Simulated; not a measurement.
# YbIn3, revPBE: a self-consistent calculation at fixed positions

Program: an electronic-structure code (development build), plane waves with its own PAW datasets. The cell is strained, with displaced atoms. It was generated, and needn't be a real material.

## Input

Lengths are in Å, energies in eV and positions fractional. Keys for the starting density, mixing and convergence are left out.

```yaml
crystal:
  lattice:
    - [4.647147, 0.000296, -0.002878]
    - [0.000296, 4.652134, -0.002483]
    - [-0.002878, -0.002483, 4.651637]
  atoms:
    - { symbol: Yb, position: [0.01959, 0.981044, 0.992636] }
    - { symbol: In, position: [0.952955, 0.543015, 0.435651] }
    - { symbol: In, position: [0.468007, 0.999949, 0.502453] }
    - { symbol: In, position: [0.495551, 0.532128, 0.959171] }
kpoints:
  mp_grid: { grid: [4, 4, 4], shift: [0.5, 0.5, 0.0] }
magnetization:
  spin_polarized: false
scf:
  occupations: { method: fermi_dirac, width: 0.0114 }
  lower_state_search: "off"
hamiltonian:
  pseudopotentials: { kind: paw }
  xc: revpbe
basis:
  ecutwfc: 420
```

## Result

- Free energy: -30616.0233 eV per cell, -7654.0058 eV per atom (its zero depends on the PAW datasets)
- Energy extrapolated to zero smearing: -30616.0222 eV per cell
- Valence electrons: 63
- k-points at the start of the run: 32
- Spin: not polarised

Electrons near each atom are the smooth valence density's integral over a sphere (radii in Å: Yb 1.40, In 1.40). The spheres may overlap, only waves up to 11 Å⁻¹ are summed, and the values aren't ionic charges.

| Atom | Electrons |
|---|---|
| Yb 1 | 22.10 |
| In 2 | 11.48 |
| In 3 | 11.47 |
| In 4 | 11.48 |

Long-wave Fourier components of the smooth valence density, as the integral over the cell of the density times exp(-iG·r), in electrons:

| h k l | d, Å | Re | Im |
|---|---|---|---|
| 0 1 0 | 4.652 | 10.3 | 7.12 |
| 0 0 1 | 4.652 | 10.4 | -0.34 |
| 1 0 0 | 4.647 | 9.51 | -1.85 |
| 0 1 -1 | 3.291 | 8.09 | -0.32 |
| 1 0 -1 | 3.290 | 8.92 | 1.59 |
| 1 1 0 | 3.288 | 9.11 | -3.29 |
| 0 1 1 | 3.288 | 8.81 | 3.63 |
| 1 -1 0 | 3.288 | 9.81 | -8.33 |
| 1 0 1 | 3.286 | 11.2 | -7.38 |
| 1 1 -1 | 2.687 | 34.3 | -4.65 |
| 1 -1 -1 | 2.685 | 34.7 | -1.97 |
| 1 -1 1 | 2.685 | 31.4 | 7.04 |
| 1 1 1 | 2.683 | 34.8 | 5.28 |
| 0 2 0 | 2.326 | 29.4 | -1.98 |

This state isn't known to be the ground state.
